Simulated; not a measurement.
# Mo4B2, PBE: a self-consistent calculation at fixed positions

Program: an electronic-structure code (development build), plane waves with its own PAW datasets. The cell is strained, with displaced atoms. It was generated, and needn't be a real material.

## Input

Lengths are in Å, energies in eV and positions fractional. Keys for the starting density, mixing and convergence are left out.

```yaml
crystal:
  lattice:
    - [-2.814808, 2.807068, 2.388822]
    - [2.794982, -2.795394, 2.35195]
    - [2.796173, 2.776759, -2.375157]
  atoms:
    - { symbol: Mo, position: [0.674061, 0.184541, 0.864993] }
    - { symbol: Mo, position: [0.190466, 0.357359, 0.501577] }
    - { symbol: Mo, position: [0.33384, 0.835302, 0.153589] }
    - { symbol: Mo, position: [0.803448, 0.655212, 0.478826] }
    - { symbol: B, position: [0.256048, 0.26224, 0.021822] }
    - { symbol: B, position: [0.74669, 0.757557, 0.988656] }
kpoints:
  mp_grid: { grid: [5, 5, 5], shift: [0.0, 0.5, 0.0] }
magnetization:
  spin_polarized: false
scf:
  occupations: { method: fermi_dirac }
  lower_state_search: "off"
hamiltonian:
  pseudopotentials: { kind: paw }
  xc: pbe
basis:
  ecutwfc: 420
```

## Result

- Free energy: -20137.4844 eV per cell, -3356.2474 eV per atom (its zero depends on the PAW datasets)
- Energy extrapolated to zero smearing: -20137.4167 eV per cell
- Valence electrons: 62
- k-points at the start of the run: 63
- Spin: not polarised

Electrons near each atom are the smooth valence density's integral over a sphere (radii in Å: Mo 1.40, B 1.15). The spheres may overlap, only waves up to 11 Å⁻¹ are summed, and the values aren't ionic charges.

| Atom | Electrons |
|---|---|
| Mo 1 | 12.97 |
| Mo 2 | 12.97 |
| Mo 3 | 12.95 |
| Mo 4 | 12.98 |
| B 5 | 3.08 |
| B 6 | 3.04 |

Long-wave Fourier components of the smooth valence density, as the integral over the cell of the density times exp(-iG·r), in electrons:

| h k l | d, Å | Re | Im |
|---|---|---|---|
| 1 -1 0 | 3.964 | -5.02 | 0.10 |
| 0 0 1 | 3.938 | -3.63 | -2.04 |
| 1 0 -1 | 3.631 | -0.09 | 0.58 |
| 1 0 0 | 3.623 | -2.60 | 0.35 |
| 0 1 -1 | 3.605 | 2.40 | -0.98 |
| 0 1 0 | 3.601 | -2.61 | -0.09 |
| 1 -1 -1 | 2.796 | -13.6 | -0.62 |
| 1 -1 1 | 2.792 | -14.7 | -0.83 |
| 1 1 -1 | 2.370 | 20.7 | -1.18 |
| 2 -1 -1 | 2.225 | -13.9 | -0.42 |
| 2 -1 0 | 2.222 | 15.2 | 0.84 |
| 1 0 -2 | 2.211 | 15.0 | 0.41 |
| 1 -2 1 | 2.207 | 14.8 | 1.84 |
| 1 -2 0 | 2.207 | -14.5 | -1.43 |

This state isn't known to be the ground state.
